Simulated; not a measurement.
# InRh2Dy, PBE: a self-consistent calculation at fixed positions

Program: an electronic-structure code (development build), plane waves with its own PAW datasets. The cell is a known structure type with other elements put in, then strained and with its atoms displaced. It was generated, and needn't be a real material.

## Input

Lengths are in Å, energies in eV and positions fractional. Keys for the starting density, mixing and convergence are left out.

```yaml
crystal:
  lattice:
    - [-0.072385, 3.381987, 3.305917]
    - [3.412837, -0.052445, 3.285977]
    - [3.343669, 3.292879, 0.016723]
  atoms:
    - { symbol: In, position: [0.497422, 0.526469, 0.497058] }
    - { symbol: Rh, position: [0.268967, 0.277735, 0.221399] }
    - { symbol: Rh, position: [0.726237, 0.764825, 0.709019] }
    - { symbol: Dy, position: [0.003412, 0.002758, 0.038513] }
kpoints:
  mp_grid: { grid: [5, 5, 5], shift: [0.5, 0.0, 0.0] }
magnetization:
  spin_polarized: false
scf:
  occupations: { method: fermi_dirac }
  lower_state_search: "off"
hamiltonian:
  pseudopotentials: { kind: paw }
  xc: pbe
basis:
  ecutwfc: 420
```

## Result

- Free energy: -29007.3635 eV per cell, -7251.8409 eV per atom (its zero depends on the PAW datasets)
- Energy extrapolated to zero smearing: -29006.9681 eV per cell
- Valence electrons: 67
- k-points at the start of the run: 63
- Spin: not polarised

Electrons near each atom are the smooth valence density's integral over a sphere (radii in Å: In 1.40, Rh 1.40, Dy 1.40). The spheres may overlap, only waves up to 11 Å⁻¹ are summed, and the values aren't ionic charges.

| Atom | Electrons |
|---|---|
| In 1 | 11.60 |
| Rh 2 | 16.19 |
| Rh 3 | 16.25 |
| Dy 4 | 18.12 |

Long-wave Fourier components of the smooth valence density, as its integral over the cell times exp(-iG·r), in electrons:

| h k l | d, Å | Re | Im |
|---|---|---|---|
| 1 0 0 | 3.941 | 2.22 | -0.52 |
| 0 1 0 | 3.909 | 4.76 | 1.41 |
| 1 1 1 | 3.833 | 10.5 | -2.35 |
| 0 0 1 | 3.806 | 4.23 | -3.91 |
| 0 1 1 | 3.412 | -1.91 | -6.82 |
| 1 0 1 | 3.361 | -0.98 | -8.67 |
| 1 1 0 | 3.287 | -1.05 | 0.95 |
| 1 -1 0 | 2.446 | 34.0 | 3.65 |
| 1 0 -1 | 2.368 | 32.4 | -1.16 |
| 1 2 1 | 2.367 | 31.8 | -5.31 |
| 2 1 1 | 2.363 | 31.4 | -1.93 |
| 1 1 2 | 2.346 | 30.0 | -0.71 |
| 0 1 -1 | 2.337 | 31.3 | -4.53 |
| 1 -1 -1 | 2.074 | 4.57 | 1.27 |

This state isn't known to be the ground state.
